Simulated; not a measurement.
# Ta5As4, a composed functional: a self-consistent calculation at fixed positions

Program: an electronic-structure code (development build), plane waves with its own PAW datasets. The cell is a slab in vacuum. It was generated, and needn't be a real material.

## Input

Lengths are in Å, energies in eV and positions fractional. Keys for the starting density, mixing and convergence are left out.

```yaml
crystal:
  lattice:
    - [7.016055, 0.0, 0.0]
    - [-1.196787, 8.424802, 0.0]
    - [0.0, 0.0, 18.78568787]
  atoms:
    - { symbol: Ta, position: [0.037925, 0.873415, 0.50665924] }
    - { symbol: As, position: [0.798943, 0.308352, 0.45247212] }
    - { symbol: As, position: [0.683874, 0.670907, 0.47801305] }
    - { symbol: As, position: [0.299248, 0.462159, 0.54752788] }
    - { symbol: As, position: [0.383511, 0.098641, 0.51419296] }
    - { symbol: Ta, position: [0.987135, 0.537971, 0.50780039] }
    - { symbol: Ta, position: [0.371567, 0.774809, 0.54603844] }
    - { symbol: Ta, position: [0.082574, 0.220198, 0.50132658] }
    - { symbol: Ta, position: [0.689478, 0.99788, 0.46315699] }
kpoints:
  mp_grid: { grid: [3, 2, 1], shift: [0.0, 0.5, 0.0] }
magnetization:
  spin_polarized: false
scf:
  occupations: { method: fermi_dirac }
  lower_state_search: "off"
hamiltonian:
  pseudopotentials: { kind: paw }
  xc: { exchange: r2scan, correlation: pbesol }
efield:
  axis: 3
  dipole_correction: true
  amplitude: 0.099
basis:
  ecutwfc: 500
```

## Result

- Free energy: -69252.0870 eV per cell, -7694.6763 eV per atom (its zero depends on the PAW datasets)
- Energy extrapolated to zero smearing: -69251.9375 eV per cell
- Valence electrons: 125
- k-points at the start of the run: 3
- Spin: not polarised

Electrons near each atom are the smooth valence density's integral over a sphere (radii in Å: Ta 1.40, As 1.40). The spheres may overlap, only waves up to 11 Å⁻¹ are summed, and the values aren't ionic charges.

| Atom | Electrons |
|---|---|
| Ta 1 | 11.01 |
| As 2 | 14.40 |
| As 3 | 14.08 |
| As 4 | 14.27 |
| As 5 | 14.20 |
| Ta 6 | 11.15 |
| Ta 7 | 10.94 |
| Ta 8 | 11.18 |
| Ta 9 | 10.92 |

Long-wave Fourier components of the smooth valence density, as its integral over the cell times exp(-iG·r), in electrons:

| h k l | d, Å | Re | Im |
|---|---|---|---|
| 0 0 1 | 18.786 | -120 | 1.21 |
| 0 0 2 | 9.393 | 108 | -2.15 |
| 0 1 0 | 8.425 | -1.62 | -1.04 |
| 0 1 1 | 7.687 | -2.78 | -1.91 |
| 0 1 -1 | 7.687 | 5.15 | 3.75 |
| 1 0 0 | 6.946 | 4.22 | -1.62 |
| 1 0 1 | 6.515 | 10.3 | -1.12 |
| 1 0 -1 | 6.515 | -19.2 | 4.28 |
| 0 1 2 | 6.272 | 7.12 | 4.54 |
| 0 1 -2 | 6.272 | -7.03 | -5.66 |
| 0 0 3 | 6.262 | -90.1 | 2.66 |
| 1 -1 0 | 5.773 | -6.10 | 7.84 |
| 1 0 2 | 5.585 | -22.3 | 3.43 |
| 1 0 -2 | 5.585 | 32.6 | -6.43 |

This state isn't known to be the ground state.
